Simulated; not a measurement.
# Ba2Sb4, a composed functional: a self-consistent calculation at fixed positions

Program: an electronic-structure code (development build), plane waves with its own PAW datasets. The cell matches entry 8100903 of the Crystallography Open Database, at 1.044 times its volume per atom.

## Input

Lengths are in Å, energies in eV and positions fractional. Keys for the starting density, mixing and convergence are left out.

```yaml
crystal:
  lattice:
    - [5.251217, 0.0, 0.0]
    - [0.0, 4.419381, 0.0]
    - [-1.916316, 0.0, 9.372933]
  atoms:
    - { symbol: Ba, position: [0.41978, 0.25, 0.2847] }
    - { symbol: Ba, position: [0.58022, 0.75, 0.7153] }
    - { symbol: Sb, position: [0.82881, 0.25, 0.02234] }
    - { symbol: Sb, position: [0.17119, 0.75, 0.97766] }
    - { symbol: Sb, position: [0.0391, 0.25, 0.6047] }
    - { symbol: Sb, position: [0.9609, 0.75, 0.3953] }
kpoints:
  mp_grid: { grid: [4, 4, 2], shift: [0.0, 0.0, 0.5] }
magnetization:
  spin_polarized: false
scf:
  occupations: { method: fermi_dirac }
  lower_state_search: "off"
hamiltonian:
  pseudopotentials: { kind: paw }
  xc:
    exchange: { pbe: { weight: 1.0, kappa: 0.671, mu: 0.1326 } }
    correlation: { pbe: { weight: 1.0, beta: 0.0637 } }
basis:
  ecutwfc: 420
```

## Result

- Free energy: -37354.4497 eV per cell, -6225.7416 eV per atom (its zero depends on the PAW datasets)
- Energy extrapolated to zero smearing: -37354.4264 eV per cell
- Valence electrons: 80
- k-points at the start of the run: 12
- Spin: not polarised

Electrons near each atom are the smooth valence density's integral over a sphere (radii in Å: Ba 1.40, Sb 1.40). The spheres may overlap, only waves up to 11 Å⁻¹ are summed, and the values aren't ionic charges.

| Atom | Electrons |
|---|---|
| Ba 1 | 7.36 |
| Ba 2 | 7.36 |
| Sb 3 | 13.04 |
| Sb 4 | 13.04 |
| Sb 5 | 13.06 |
| Sb 6 | 13.06 |

Long-wave Fourier components of the smooth valence density, as its integral over the cell times exp(-iG·r), in electrons:

| h k l | d, Å | Re | Im |
|---|---|---|---|
| 0 0 1 | 9.373 | 1.84 | 0.00 |
| 1 0 0 | 5.145 | 23.9 | 0.00 |
| 1 0 -1 | 4.947 | -5.25 | 0.00 |
| 0 0 2 | 4.686 | 17.4 | 0.00 |
| 1 0 1 | 4.171 | -3.63 | 0.00 |
| 0 1 1 | 3.997 | 0.22 | 0.00 |
| 0 1 -1 | 3.997 | -0.22 | 0.00 |
| 1 0 -2 | 3.872 | 20.5 | 0.00 |
| 1 1 0 | 3.352 | 8.45 | 0.00 |
| 1 -1 0 | 3.352 | -8.45 | 0.00 |
| 1 1 -1 | 3.296 | 4.40 | 0.00 |
| 1 -1 -1 | 3.296 | -4.40 | 0.00 |
| 0 1 2 | 3.215 | -20.2 | 0.00 |
| 0 1 -2 | 3.215 | 20.2 | 0.00 |

This state isn't known to be the ground state.
